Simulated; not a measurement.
# Nd4Sn2Zn10, a composed functional: a self-consistent calculation at fixed positions

Program: an electronic-structure code (development build), plane waves with its own PAW datasets. The cell matches entry 4335665 of the Crystallography Open Database, at 0.974 times its volume per atom.

## Input

Lengths are in Å, energies in eV and positions fractional. Keys for the starting density, mixing and convergence are left out.

```yaml
crystal:
  lattice:
    - [2.20537438, 8.18329011, 0.0]
    - [2.20537438, -8.18329011, 0.0]
    - [0.0, 0.0, -8.98724508]
  atoms:
    - { symbol: Nd, position: [0.79598, 0.20402, 0.75] }
    - { symbol: Nd, position: [0.20402, 0.79598, 0.25] }
    - { symbol: Nd, position: [0.0, 0.0, 0.0] }
    - { symbol: Nd, position: [0.0, 0.0, 0.5] }
    - { symbol: Sn, position: [0.44534, 0.55466, 0.75] }
    - { symbol: Sn, position: [0.55466, 0.44534, 0.25] }
    - { symbol: Zn, position: [0.18592, 0.81408, 0.89153] }
    - { symbol: Zn, position: [0.81408, 0.18592, 0.39153] }
    - { symbol: Zn, position: [0.81408, 0.18592, 0.10847] }
    - { symbol: Zn, position: [0.18592, 0.81408, 0.60847] }
    - { symbol: Zn, position: [0.34439, 0.65561, 0.98261] }
    - { symbol: Zn, position: [0.65561, 0.34439, 0.48261] }
    - { symbol: Zn, position: [0.65561, 0.34439, 0.01739] }
    - { symbol: Zn, position: [0.34439, 0.65561, 0.51739] }
    - { symbol: Zn, position: [0.60514, 0.39486, 0.75] }
    - { symbol: Zn, position: [0.39486, 0.60514, 0.25] }
kpoints:
  mp_grid: { grid: [4, 4, 2], shift: [0.0, 0.0, 0.0] }
magnetization:
  spin_polarized: false
scf:
  occupations: { method: fermi_dirac }
  lower_state_search: "off"
hamiltonian:
  pseudopotentials: { kind: paw }
  xc: { exchange: slater, correlation: vwn5 }
basis:
  ecutwfc: 420
```

## Result

- Free energy: -72805.7603 eV per cell, -4550.3600 eV per atom (its zero depends on the PAW datasets)
- Energy extrapolated to zero smearing: -72804.4787 eV per cell
- Valence electrons: 204
- k-points at the start of the run: 14
- Spin: not polarised

Electrons near each atom are the smooth valence density's integral over a sphere (radii in Å: Nd 1.40, Sn 1.40, Zn 1.40). The spheres may overlap, only waves up to 11 Å⁻¹ are summed, and the values aren't ionic charges.

| Atom | Electrons |
|---|---|
| Nd 1 | 11.62 |
| Nd 2 | 11.62 |
| Nd 3 | 11.49 |
| Nd 4 | 11.49 |
| Sn 5 | 12.48 |
| Sn 6 | 12.48 |
| Zn 7 | 11.43 |
| Zn 8 | 11.43 |
| Zn 9 | 11.43 |
| Zn 10 | 11.43 |
| Zn 11 | 11.48 |
| Zn 12 | 11.48 |
| Zn 13 | 11.48 |
| Zn 14 | 11.48 |
| Zn 15 | 11.33 |
| Zn 16 | 11.33 |

Long-wave Fourier components of the smooth valence density, as its integral over the cell times exp(-iG·r), in electrons:

| h k l | d, Å | Re | Im |
|---|---|---|---|
| 1 -1 0 | 8.183 | -19.0 | 0.00 |
| 1 -1 1 | 6.051 | 8.71 | 0.00 |
| 1 -1 -1 | 6.051 | -8.71 | 0.00 |
| 0 0 2 | 4.494 | 5.98 | 0.00 |
| 0 1 0 | 4.259 | -18.2 | 0.00 |
| 1 0 0 | 4.259 | -18.2 | 0.00 |
| 2 -2 0 | 4.092 | -17.6 | 0.00 |
| 1 -1 2 | 3.939 | -7.94 | 0.00 |
| 1 -1 -2 | 3.939 | -7.94 | 0.00 |
| 0 1 1 | 3.849 | -4.21 | 0.00 |
| 0 1 -1 | 3.849 | 4.21 | 0.00 |
| 1 0 1 | 3.849 | 4.21 | 0.00 |
| 1 0 -1 | 3.849 | -4.21 | 0.00 |
| 2 -2 1 | 3.724 | -15.8 | 0.00 |

This state isn't known to be the ground state.
